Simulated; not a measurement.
# Ba2Zn2SSeO2, a composed functional: a self-consistent calculation at fixed positions

Program: an electronic-structure code (development build), plane waves with its own PAW datasets. The cell is a crystal's, with a point defect. It was generated, and needn't be a real material.

## Input

Lengths are in Å, energies in eV and positions fractional. Keys for the starting density, mixing and convergence are left out.

```yaml
crystal:
  lattice:
    - [3.943464, 0.025137, 0.022212]
    - [1.930954, -6.484239, 0.003579]
    - [-0.034297, -0.007164, -6.081506]
  atoms:
    - { symbol: Ba, position: [0.397324, 0.221625, 0.737678] }
    - { symbol: Ba, position: [0.623562, 0.777794, 0.240589] }
    - { symbol: Zn, position: [0.116394, 0.800346, 0.758238] }
    - { symbol: Zn, position: [0.875246, 0.191091, 0.241446] }
    - { symbol: S, position: [0.704308, 0.620556, 0.745251] }
    - { symbol: Se, position: [0.316203, 0.394929, 0.233469] }
    - { symbol: O, position: [0.011127, 0.992301, 0.99144] }
    - { symbol: O, position: [0.015427, 0.00015, 0.489413] }
kpoints:
  mp_grid: { grid: [3, 2, 2], shift: [0, 0, 0] }
magnetization:
  spin_polarized: false
scf:
  occupations: { method: fermi_dirac }
hamiltonian:
  pseudopotentials: { kind: paw }
  xc:
    exchange: pbe
    correlation: pbe
    exx: { coeff: 0.192, omega: 0.32 }
basis:
  ecutwfc: 420
```

## Result

The hybrid ran on the mesh above. Its free energy and density were then corrected to a 5×3×3 mesh, by adding the change that a PBE run showed between the two meshes.

- Free energy: -26060.7378 eV per cell, -3257.5922 eV per atom (its zero depends on the PAW datasets)
- Valence electrons: 78
- k-points at the start of the run: 8
- Spin: not polarised

Electrons near each atom are the smooth valence density's integral over a sphere (radii in Å: Ba 1.40, Zn 1.40, S 1.32, Se 1.40, O 0.95). The spheres may overlap, only waves up to 11 Å⁻¹ are summed, and the values aren't ionic charges.

| Atom | Electrons |
|---|---|
| Ba 1 | 7.37 |
| Ba 2 | 7.40 |
| Zn 3 | 11.76 |
| Zn 4 | 11.75 |
| S 5 | 5.46 |
| Se 6 | 15.28 |
| O 7 | 5.69 |
| O 8 | 5.66 |

Long-wave Fourier components of the smooth valence density, as its integral over the cell times exp(-iG·r), in electrons:

| h k l | d, Å | Re | Im |
|---|---|---|---|
| 0 1 0 | 6.496 | 6.20 | -4.97 |
| 0 0 1 | 6.081 | 2.34 | -9.48 |
| 0 1 1 | 4.444 | -19.0 | 6.92 |
| 0 1 -1 | 4.435 | 17.6 | -6.71 |
| 1 0 0 | 3.786 | 10.3 | -7.86 |
| 1 1 0 | 3.760 | 14.7 | 9.54 |
| 0 2 0 | 3.248 | -8.34 | 7.81 |
| 1 0 -1 | 3.231 | -3.36 | -4.37 |
| 1 1 -1 | 3.213 | -0.37 | 0.09 |
| 1 0 1 | 3.198 | 3.93 | 3.02 |
| 1 1 1 | 3.184 | 1.62 | 2.50 |
| 0 0 2 | 3.041 | -28.0 | -2.30 |
| 1 -1 0 | 2.934 | 17.4 | 2.62 |
| 1 2 0 | 2.897 | 20.8 | -6.46 |

This state isn't known to be the ground state.
